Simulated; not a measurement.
# PbI6Zn, HSE06: a self-consistent calculation at fixed positions

Program: an electronic-structure code (development build), plane waves with its own PAW datasets. The cell is a known structure type with other elements put in, at an estimated volume. It was generated, and needn't be a real material.

## Input

Lengths are in Å, energies in eV and positions fractional. Keys for the starting density, mixing and convergence are left out.

```yaml
crystal:
  lattice:
    - [3.671378, 6.359009, 0.0]
    - [-3.671378, 6.359009, 0.0]
    - [0.0, -4.239335, 6.647476]
  atoms:
    - { symbol: Pb, position: [0.5, 0.5, 0.5] }
    - { symbol: I, position: [0.239, 0.619, 0.76] }
    - { symbol: I, position: [0.902, 0.239, 0.76] }
    - { symbol: I, position: [0.619, 0.902, 0.76] }
    - { symbol: I, position: [0.761, 0.381, 0.24] }
    - { symbol: I, position: [0.098, 0.761, 0.24] }
    - { symbol: I, position: [0.381, 0.098, 0.24] }
    - { symbol: Zn, position: [0.0, 0.0, 0.0] }
kpoints:
  mp_grid: { grid: [2, 2, 2], shift: [0, 0, 0] }
magnetization:
  spin_polarized: false
scf:
  occupations: { method: fermi_dirac }
hamiltonian:
  pseudopotentials: { kind: paw }
  xc: hse06
basis:
  ecutwfc: 420
```

## Result

The hybrid ran on the mesh above. Its free energy and density were then corrected to a 3×3×3 mesh, by adding the change that a PBE run showed between the two meshes.

- Free energy: -60336.0518 eV per cell, -7542.0065 eV per atom (its zero depends on the PAW datasets)
- Valence electrons: 128
- k-points at the start of the run: 4
- Spin: not polarised

Electrons near each atom are the smooth valence density's integral over a sphere (radii in Å: Pb 1.40, I 1.40, Zn 1.40). The spheres may overlap, only waves up to 11 Å⁻¹ are summed, and the values aren't ionic charges.

| Atom | Electrons |
|---|---|
| Pb 1 | 11.85 |
| I 2 | 15.07 |
| I 3 | 15.07 |
| I 4 | 15.07 |
| I 5 | 15.07 |
| I 6 | 15.07 |
| I 7 | 15.07 |
| Zn 8 | 11.04 |

Long-wave Fourier components of the smooth valence density, as its integral over the cell times exp(-iG·r), in electrons:

| h k l | d, Å | Re | Im |
|---|---|---|---|
| 0 0 1 | 6.647 | 4.67 | 0.00 |
| 0 1 0 | 6.059 | 3.66 | 0.00 |
| 1 0 0 | 6.059 | 3.66 | 0.00 |
| 1 1 -1 | 6.059 | 3.66 | 0.00 |
| 0 1 -1 | 5.362 | 28.8 | 0.00 |
| 1 0 -1 | 5.362 | 28.8 | 0.00 |
| 1 1 0 | 5.362 | 28.8 | 0.00 |
| 1 0 1 | 3.924 | 12.4 | 0.00 |
| 1 1 -2 | 3.924 | 12.4 | 0.00 |
| 0 1 1 | 3.924 | 12.4 | 0.00 |
| 1 -1 0 | 3.671 | -16.1 | 0.00 |
| 2 1 -1 | 3.671 | -16.1 | 0.00 |
| 1 2 -1 | 3.671 | -16.1 | 0.00 |
| 0 1 -2 | 3.379 | -2.01 | 0.00 |

This state isn't known to be the ground state.
